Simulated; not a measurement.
# Al2Cl6, a composed functional: a self-consistent calculation at fixed positions

Program: an electronic-structure code (development build), plane waves with its own PAW datasets. The cell is a known structure type with other elements put in, at an estimated volume. It was generated, and needn't be a real material.

## Input

Lengths are in Å, energies in eV and positions fractional. Keys for the starting density, mixing and convergence are left out.

```yaml
crystal:
  lattice:
    - [6.100579, 0.0, 0.0]
    - [3.05029, -5.342826, 0.0]
    - [1.981266, 0.0, -5.757273]
  atoms:
    - { symbol: Al, position: [0.1666, 0.6668, 0.0] }
    - { symbol: Al, position: [0.8334, 0.3332, 0.0] }
    - { symbol: Cl, position: [0.2309, 0.0, 0.7538] }
    - { symbol: Cl, position: [0.7691, 0.0, 0.2462] }
    - { symbol: Cl, position: [0.928, 0.6508, 0.7579] }
    - { symbol: Cl, position: [0.4212, 0.6508, 0.2421] }
    - { symbol: Cl, position: [0.072, 0.3492, 0.2421] }
    - { symbol: Cl, position: [0.5788, 0.3492, 0.7579] }
kpoints:
  mp_grid: { grid: [3, 2, 2], shift: [0, 0, 0] }
magnetization:
  spin_polarized: false
scf:
  occupations: { method: fermi_dirac }
hamiltonian:
  pseudopotentials: { kind: paw }
  xc:
    exchange: pbe
    correlation: pbe
    exx: { coeff: 0.457, omega: 0.122 }
basis:
  ecutwfc: 420
```

## Result

The hybrid ran on the mesh above. Its free energy and density were then corrected to a 4×4×3 mesh, by adding the change that a PBE run showed between the two meshes.

- Free energy: -7573.1215 eV per cell, -946.6402 eV per atom (its zero depends on the PAW datasets)
- Valence electrons: 48
- k-points at the start of the run: 8
- Spin: not polarised

Electrons near each atom are the smooth valence density's integral over a sphere (radii in Å: Al 1.40, Cl 1.28). The spheres may overlap, only waves up to 11 Å⁻¹ are summed, and the values aren't ionic charges.

| Atom | Electrons |
|---|---|
| Al 1 | 1.91 |
| Al 2 | 1.91 |
| Cl 3 | 6.24 |
| Cl 4 | 6.24 |
| Cl 5 | 6.25 |
| Cl 6 | 6.25 |
| Cl 7 | 6.25 |
| Cl 8 | 6.25 |

Long-wave Fourier components of the smooth valence density, as its integral over the cell times exp(-iG·r), in electrons:

| h k l | d, Å | Re | Im |
|---|---|---|---|
| 0 0 1 | 5.757 | 4.85 | 0.00 |
| 0 1 0 | 5.343 | -3.37 | 0.00 |
| 1 0 0 | 5.076 | 2.92 | 0.00 |
| 1 1 0 | 5.076 | 2.92 | 0.00 |
| 1 1 1 | 4.500 | 2.00 | 0.00 |
| 1 0 1 | 4.500 | 2.00 | 0.00 |
| 0 1 1 | 3.916 | -1.13 | 0.00 |
| 0 1 -1 | 3.916 | -1.13 | 0.00 |
| 1 1 -1 | 3.360 | -0.15 | 0.00 |
| 1 0 -1 | 3.360 | -0.15 | 0.00 |
| 1 2 0 | 3.031 | -0.10 | 0.00 |
| 1 -1 0 | 3.031 | -0.10 | 0.00 |
| 2 1 1 | 2.999 | 0.80 | 0.00 |
| 1 2 1 | 2.893 | 19.1 | 0.00 |

This state isn't known to be the ground state.
